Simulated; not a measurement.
# Mg4La2, PBE: a self-consistent calculation at fixed positions

Program: an electronic-structure code (development build), plane waves with its own PAW datasets. The cell is disordered. It was generated, and needn't be a real material.

## Input

Lengths are in Å, energies in eV and positions fractional. Keys for the starting density, mixing and convergence are left out.

```yaml
crystal:
  lattice:
    - [6.030305, 0.564189, 1.481656]
    - [0.343464, 5.469558, 1.551548]
    - [-0.403681, 0.12819, 5.663961]
  atoms:
    - { symbol: Mg, position: [0.006851, 0.030137, 0.071511] }
    - { symbol: Mg, position: [0.550057, 0.249269, 0.102825] }
    - { symbol: Mg, position: [0.69074, 0.731513, 0.035495] }
    - { symbol: Mg, position: [0.619461, 0.160111, 0.621104] }
    - { symbol: La, position: [0.06406, 0.400297, 0.391267] }
    - { symbol: La, position: [0.321158, 0.732725, 0.692944] }
kpoints:
  mp_grid: { grid: [3, 4, 4], shift: [0.5, 0.5, 0.0] }
magnetization:
  spin_polarized: false
scf:
  occupations: { method: gaussian, width: 0.0228 }
  lower_state_search: "off"
hamiltonian:
  pseudopotentials: { kind: paw }
  xc: pbe
basis:
  ecutwfc: 420
```

## Result

- Free energy: -20193.6430 eV per cell, -3365.6072 eV per atom (its zero depends on the PAW datasets)
- Energy extrapolated to zero smearing: -20193.6414 eV per cell
- Valence electrons: 62
- k-points at the start of the run: 24
- Spin: not polarised

Electrons near each atom are the smooth valence density's integral over a sphere (radii in Å: Mg 1.40, La 1.40). The spheres may overlap, only waves up to 11 Å⁻¹ are summed, and the values aren't ionic charges.

| Atom | Electrons |
|---|---|
| Mg 1 | 8.88 |
| Mg 2 | 8.95 |
| Mg 3 | 8.90 |
| Mg 4 | 8.92 |
| La 5 | 8.21 |
| La 6 | 8.20 |

Long-wave Fourier components of the smooth valence density, as its integral over the cell times exp(-iG·r), in electrons:

| h k l | d, Å | Re | Im |
|---|---|---|---|
| 1 0 0 | 6.054 | -5.38 | 6.13 |
| 0 0 1 | 5.400 | 8.39 | -2.61 |
| 0 1 0 | 5.373 | 5.21 | -5.94 |
| 0 1 1 | 4.436 | -0.01 | 8.17 |
| 1 1 0 | 4.409 | 4.56 | 6.59 |
| 1 0 1 | 4.287 | 2.00 | 0.36 |
| 1 1 1 | 4.067 | 2.15 | 3.45 |
| 1 0 -1 | 3.814 | -3.18 | 16.0 |
| 1 -1 0 | 3.716 | -2.09 | 1.19 |
| 0 1 -1 | 3.389 | 11.3 | 3.40 |
| 1 -1 -1 | 3.232 | 21.6 | 5.05 |
| 2 0 0 | 3.027 | 8.35 | -16.3 |
| 1 1 -1 | 3.001 | 4.04 | -7.05 |
| 1 -1 1 | 2.915 | 16.7 | -14.1 |

This state isn't known to be the ground state.
